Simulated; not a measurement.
# P4W2, PBE: a self-consistent calculation at fixed positions

Program: an electronic-structure code (development build), plane waves with its own PAW datasets. The cell matches entry 1537273 of the Crystallography Open Database, at 0.993 times its volume per atom.

## Input

Lengths are in Å, energies in eV and positions fractional. Keys for the starting density, mixing and convergence are left out.

```yaml
crystal:
  lattice:
    - [3.157242, 0.0, 0.0]
    - [1.578621, -5.566448, 0.0]
    - [0.0, 0.0, -4.961166]
  atoms:
    - { symbol: P, position: [0.4299, 0.1402, 0.8833] }
    - { symbol: P, position: [0.5701, 0.8598, 0.3833] }
    - { symbol: P, position: [0.298, 0.404, 0.1997] }
    - { symbol: P, position: [0.702, 0.596, 0.6997] }
    - { symbol: W, position: [0.09314, 0.81372, 0.0] }
    - { symbol: W, position: [0.90686, 0.18628, 0.5] }
kpoints:
  mp_grid: { grid: [6, 3, 4], shift: [0.0, 0.5, 0.5] }
magnetization:
  spin_polarized: false
scf:
  occupations: { method: fermi_dirac }
  lower_state_search: "off"
hamiltonian:
  pseudopotentials: { kind: paw }
  xc: pbe
basis:
  ecutwfc: 420
```

## Result

- Free energy: -23794.7559 eV per cell, -3965.7926 eV per atom (its zero depends on the PAW datasets)
- Energy extrapolated to zero smearing: -23794.7350 eV per cell
- Valence electrons: 48
- k-points at the start of the run: 20
- Spin: not polarised

Electrons near each atom are the smooth valence density's integral over a sphere (radii in Å: P 1.39, W 1.40). The spheres may overlap, only waves up to 11 Å⁻¹ are summed, and the values aren't ionic charges.

| Atom | Electrons |
|---|---|
| P 1 | 5.19 |
| P 2 | 5.19 |
| P 3 | 4.99 |
| P 4 | 4.99 |
| W 5 | 12.78 |
| W 6 | 12.78 |

Long-wave Fourier components of the smooth valence density, as its integral over the cell times exp(-iG·r), in electrons:

| h k l | d, Å | Re | Im |
|---|---|---|---|
| 0 1 0 | 5.566 | 7.49 | 0.00 |
| 0 1 1 | 3.704 | -0.15 | 12.8 |
| 0 1 -1 | 3.704 | 0.15 | 12.8 |
| 1 0 0 | 3.038 | 8.17 | 0.00 |
| 1 1 0 | 3.038 | 8.16 | 0.00 |
| 0 2 0 | 2.783 | -8.86 | 0.00 |
| 1 0 1 | 2.591 | -1.48 | -8.28 |
| 1 0 -1 | 2.591 | 1.48 | -8.28 |
| 1 1 1 | 2.591 | 1.48 | 8.28 |
| 1 1 -1 | 2.591 | -1.48 | 8.28 |
| 0 0 2 | 2.481 | 9.88 | 0.81 |
| 0 2 1 | 2.427 | 3.05 | 6.95 |
| 0 2 -1 | 2.427 | -3.05 | 6.95 |
| 1 2 0 | 2.405 | -1.00 | 0.00 |

This state isn't known to be the ground state.
